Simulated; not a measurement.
# Tm4Ni4Ge4, PBE: a self-consistent calculation at fixed positions

Program: an electronic-structure code (development build), plane waves with its own PAW datasets. The cell is a known structure type with other elements put in, then strained and with its atoms displaced. It was generated, and needn't be a real material.

## Input

Lengths are in Å, energies in eV and positions fractional. Keys for the starting density, mixing and convergence are left out.

```yaml
crystal:
  lattice:
    - [6.530998, 0.235585, -0.230577]
    - [0.149128, 4.182252, 0.014757]
    - [-0.252203, 0.025498, 7.510136]
  atoms:
    - { symbol: Tm, position: [0.980568, 0.304694, 0.718339] }
    - { symbol: Tm, position: [0.524842, 0.728435, 0.190605] }
    - { symbol: Tm, position: [0.505098, 0.29517, 0.807978] }
    - { symbol: Tm, position: [0.986381, 0.682603, 0.286759] }
    - { symbol: Ni, position: [0.14833, 0.252929, 0.071219] }
    - { symbol: Ni, position: [0.327318, 0.733837, 0.620882] }
    - { symbol: Ni, position: [0.667932, 0.265429, 0.398844] }
    - { symbol: Ni, position: [0.805164, 0.70274, 0.914805] }
    - { symbol: Ge, position: [0.27641, 0.244218, 0.42689] }
    - { symbol: Ge, position: [0.194298, 0.729086, 0.900255] }
    - { symbol: Ge, position: [0.820013, 0.23367, 0.084271] }
    - { symbol: Ge, position: [0.673541, 0.748829, 0.574271] }
kpoints:
  mp_grid: { grid: [3, 4, 3], shift: [0.0, 0.5, 0.5] }
magnetization:
  spin_polarized: false
scf:
  occupations: { method: fermi_dirac }
  lower_state_search: "off"
hamiltonian:
  pseudopotentials: { kind: paw }
  xc: pbe
basis:
  ecutwfc: 420
```

## Result

- Free energy: -92189.7171 eV per cell, -7682.4764 eV per atom (its zero depends on the PAW datasets)
- Energy extrapolated to zero smearing: -92188.9744 eV per cell
- Valence electrons: 220
- k-points at the start of the run: 18
- Spin: not polarised

Electrons near each atom are the smooth valence density's integral over a sphere (radii in Å: Tm 1.40, Ni 1.38, Ge 1.40). The spheres may overlap, only waves up to 11 Å⁻¹ are summed, and the values aren't ionic charges.

| Atom | Electrons |
|---|---|
| Tm 1 | 21.13 |
| Tm 2 | 21.02 |
| Tm 3 | 21.11 |
| Tm 4 | 21.11 |
| Ni 5 | 17.94 |
| Ni 6 | 17.92 |
| Ni 7 | 17.77 |
| Ni 8 | 17.90 |
| Ge 9 | 13.04 |
| Ge 10 | 13.31 |
| Ge 11 | 13.52 |
| Ge 12 | 13.21 |

Long-wave Fourier components of the smooth valence density, as its integral over the cell times exp(-iG·r), in electrons:

| h k l | d, Å | Re | Im |
|---|---|---|---|
| 0 0 1 | 7.496 | 8.74 | 4.32 |
| 1 0 0 | 6.507 | 1.45 | 8.62 |
| 1 0 -1 | 5.091 | 9.00 | 6.15 |
| 1 0 1 | 4.754 | 25.7 | -1.59 |
| 0 1 0 | 4.174 | -29.4 | -0.72 |
| 0 0 2 | 3.748 | -14.9 | 2.38 |
| 0 1 1 | 3.663 | 7.54 | -5.68 |
| 1 1 0 | 3.634 | -7.34 | -12.3 |
| 0 1 -1 | 3.630 | -11.5 | 4.41 |
| 1 -1 0 | 3.404 | -4.58 | 4.63 |
| 1 0 -2 | 3.350 | 10.1 | -2.95 |
| 1 1 -1 | 3.309 | -6.86 | -13.7 |
| 2 0 0 | 3.253 | 4.54 | -8.07 |
| 1 1 1 | 3.233 | -4.48 | 5.18 |

This state isn't known to be the ground state.
